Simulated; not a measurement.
# Ca3GeSn, a composed functional: a self-consistent calculation at fixed positions

Program: an electronic-structure code (development build), plane waves with its own PAW datasets. The cell is a known structure type with other elements put in, at an estimated volume. It was generated, and needn't be a real material.

## Input

Lengths are in Å, energies in eV and positions fractional. Keys for the starting density, mixing and convergence are left out.

```yaml
crystal:
  lattice:
    - [4.988442, 0.0, 0.0]
    - [0.0, 4.988442, 0.0]
    - [0.0, 0.0, 4.988442]
  atoms:
    - { symbol: Ca, position: [0.5, 0.0, 0.0] }
    - { symbol: Ca, position: [0.0, 0.5, 0.0] }
    - { symbol: Ca, position: [0.0, 0.0, 0.5] }
    - { symbol: Ge, position: [0.5, 0.5, 0.5] }
    - { symbol: Sn, position: [0.0, 0.0, 0.0] }
kpoints:
  mp_grid: { grid: [4, 4, 4], shift: [0.0, 0.0, 0.0] }
magnetization:
  spin_polarized: false
scf:
  occupations: { method: fermi_dirac }
  lower_state_search: "off"
hamiltonian:
  pseudopotentials: { kind: paw }
  xc: { exchange: { b88: 0.32, rpbe: 0.68 }, correlation: pbesol }
basis:
  ecutwfc: 420
```

## Result

- Free energy: -15823.2738 eV per cell, -3164.6548 eV per atom (its zero depends on the PAW datasets)
- Energy extrapolated to zero smearing: -15823.1769 eV per cell
- Valence electrons: 58
- k-points at the start of the run: 10
- Spin: not polarised

Electrons near each atom are the smooth valence density's integral over a sphere (radii in Å: Ca 1.40, Ge 1.40, Sn 1.40). The spheres may overlap, only waves up to 11 Å⁻¹ are summed, and the values aren't ionic charges.

| Atom | Electrons |
|---|---|
| Ca 1 | 8.84 |
| Ca 2 | 8.84 |
| Ca 3 | 8.84 |
| Ge 4 | 12.66 |
| Sn 5 | 13.20 |

Long-wave Fourier components of the smooth valence density, as its integral over the cell times exp(-iG·r), in electrons:

| h k l | d, Å | Re | Im |
|---|---|---|---|
| 0 0 1 | 4.988 | 7.08 | 0.00 |
| 0 1 0 | 4.988 | 7.08 | 0.00 |
| 1 0 0 | 4.988 | 7.08 | 0.00 |
| 0 1 1 | 3.527 | 13.7 | 0.00 |
| 0 1 -1 | 3.527 | 13.7 | 0.00 |
| 1 0 1 | 3.527 | 13.7 | 0.00 |
| 1 0 -1 | 3.527 | 13.7 | 0.00 |
| 1 1 0 | 3.527 | 13.7 | 0.00 |
| 1 -1 0 | 3.527 | 13.7 | 0.00 |
| 1 1 1 | 2.880 | -17.8 | 0.00 |
| 1 1 -1 | 2.880 | -17.8 | 0.00 |
| 1 -1 1 | 2.880 | -17.8 | 0.00 |
| 1 -1 -1 | 2.880 | -17.8 | 0.00 |
| 0 0 2 | 2.494 | 29.5 | 0.00 |

This state isn't known to be the ground state.
